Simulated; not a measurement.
# S8Cr5K, revPBE: a self-consistent calculation at fixed positions

Program: an electronic-structure code (development build), plane waves with its own PAW datasets. The cell is strained, with displaced atoms. It was generated, and needn't be a real material.

## Input

Lengths are in Å, energies in eV and positions fractional. Keys for the starting density, mixing and convergence are left out.

```yaml
crystal:
  lattice:
    - [0.074594, 3.409232, -0.045296]
    - [8.668911, -1.512039, 0.02287]
    - [2.176912, 0.157291, -8.204869]
  atoms:
    - { symbol: S, position: [0.071125, 0.161346, 0.179927] }
    - { symbol: S, position: [0.935579, 0.817737, 0.835068] }
    - { symbol: S, position: [0.230973, 0.488832, 0.830645] }
    - { symbol: S, position: [0.728659, 0.523487, 0.159076] }
    - { symbol: Cr, position: [0.944223, 0.999826, 0.993473] }
    - { symbol: Cr, position: [0.369777, 0.700376, 0.970988] }
    - { symbol: Cr, position: [0.65903, 0.288179, 0.023177] }
    - { symbol: Cr, position: [0.26184, 0.574266, 0.326666] }
    - { symbol: Cr, position: [0.650382, 0.400229, 0.659777] }
    - { symbol: S, position: [0.600822, 0.149523, 0.844219] }
    - { symbol: S, position: [0.367066, 0.855048, 0.150885] }
    - { symbol: S, position: [0.195633, 0.343372, 0.488031] }
    - { symbol: S, position: [0.833034, 0.648302, 0.479958] }
    - { symbol: K, position: [0.494478, 0.980609, 0.491867] }
kpoints:
  mp_grid: { grid: [5, 2, 3], shift: [0.0, 0.5, 0.0] }
magnetization:
  spin_polarized: false
scf:
  occupations: { method: fermi_dirac }
  lower_state_search: "off"
hamiltonian:
  pseudopotentials: { kind: paw }
  xc: revpbe
basis:
  ecutwfc: 420
```

## Result

- Free energy: -25688.6562 eV per cell, -1834.9040 eV per atom (its zero depends on the PAW datasets)
- Energy extrapolated to zero smearing: -25688.3619 eV per cell
- Valence electrons: 127
- k-points at the start of the run: 15
- Spin: not polarised

Electrons near each atom are the smooth valence density's integral over a sphere (radii in Å: S 1.32, Cr 1.40, K 1.40). The spheres may overlap, only waves up to 11 Å⁻¹ are summed, and the values aren't ionic charges.

| Atom | Electrons |
|---|---|
| S 1 | 5.49 |
| S 2 | 5.64 |
| S 3 | 5.36 |
| S 4 | 5.48 |
| Cr 5 | 13.92 |
| Cr 6 | 13.89 |
| Cr 7 | 13.67 |
| Cr 8 | 13.95 |
| Cr 9 | 13.61 |
| S 10 | 5.70 |
| S 11 | 5.53 |
| S 12 | 5.53 |
| S 13 | 5.48 |
| K 14 | 7.83 |

Long-wave Fourier components of the smooth valence density, as its integral over the cell times exp(-iG·r), in electrons:

| h k l | d, Å | Re | Im |
|---|---|---|---|
| 0 1 0 | 8.411 | -13.7 | -0.55 |
| 0 0 1 | 8.203 | 23.8 | -1.02 |
| 0 1 1 | 6.806 | 22.8 | 2.04 |
| 0 1 -1 | 5.241 | 7.70 | 0.08 |
| 0 2 0 | 4.206 | 6.85 | 0.56 |
| 0 2 1 | 4.204 | -31.4 | -7.86 |
| 0 1 2 | 4.125 | 0.24 | 0.67 |
| 0 0 2 | 4.101 | 24.0 | 3.04 |
| 0 2 -1 | 3.406 | 0.37 | -0.90 |
| 0 2 2 | 3.403 | 11.0 | 3.49 |
| 0 1 -2 | 3.363 | 30.1 | 0.29 |
| 1 0 0 | 3.361 | -11.4 | 1.73 |
| 1 -1 0 | 3.315 | -8.89 | 3.34 |
| 1 0 1 | 3.199 | -9.52 | 1.08 |

This state isn't known to be the ground state.
